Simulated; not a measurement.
# AgLa, PBE0 with spin-orbit coupling: a self-consistent calculation at fixed positions

Program: an electronic-structure code (development build), plane waves with its own PAW datasets. The cell is a known structure type with other elements put in, at an estimated volume. It was generated, and needn't be a real material.

## Input

Lengths are in Å, energies in eV and positions fractional. Keys for the starting density, mixing and convergence are left out.

```yaml
crystal:
  lattice:
    - [3.793962, 0.0, 0.0]
    - [0.0, 3.793962, 0.0]
    - [0.0, 0.0, 3.793962]
  atoms:
    - { symbol: Ag, position: [0.0, 0.0, 0.0] }
    - { symbol: La, position: [0.5, 0.5, 0.5] }
kpoints:
  mp_grid: { grid: [3, 3, 3], shift: [0, 0, 0] }
magnetization:
  noncollinear: true
  spin_orbit: true
scf:
  occupations: { method: fermi_dirac, width: 0.0107 }
hamiltonian:
  pseudopotentials: { kind: paw_fr }
  xc: pbe0
basis:
  ecutwfc: 420
```

## Result

The hybrid ran on the mesh above. Its free energy and density were then corrected to a 5×5×5 mesh, by adding the change that a PBE run showed between the two meshes.

- Free energy: -13844.6129 eV per cell, -6922.3065 eV per atom (its zero depends on the PAW datasets)
- Valence electrons: 30
- k-points at the start of the run: 4
- Spin: spinor wavefunctions, with every site's spin moment under 0.01 μB

Electrons near each atom are the smooth valence density's integral over a sphere (radii in Å: Ag 1.40, La 1.40). The spheres may overlap, only waves up to 11 Å⁻¹ are summed, and the values aren't ionic charges.

| Atom | Electrons |
|---|---|
| Ag 1 | 18.13 |
| La 2 | 8.15 |

Long-wave Fourier components of the smooth valence density, as its integral over the cell times exp(-iG·r), in electrons:

| h k l | d, Å | Re | Im |
|---|---|---|---|
| 0 0 1 | 3.794 | 9.12 | 0.00 |
| 0 1 0 | 3.794 | 9.12 | 0.00 |
| 1 0 0 | 3.794 | 9.12 | 0.00 |
| 0 1 1 | 2.683 | 14.7 | 0.00 |
| 0 1 -1 | 2.683 | 14.7 | 0.00 |
| 1 0 1 | 2.683 | 14.7 | 0.00 |
| 1 0 -1 | 2.683 | 14.7 | 0.00 |
| 1 1 0 | 2.683 | 14.7 | 0.00 |
| 1 -1 0 | 2.683 | 14.7 | 0.00 |
| 1 1 1 | 2.190 | 7.27 | 0.00 |
| 1 1 -1 | 2.190 | 7.27 | 0.00 |
| 1 -1 1 | 2.190 | 7.27 | 0.00 |
| 1 -1 -1 | 2.190 | 7.27 | 0.00 |
| 0 0 2 | 1.897 | 8.80 | 0.00 |

A later search on this cell and these settings reached a state 13 meV per atom lower, so the state above isn't the ground state.
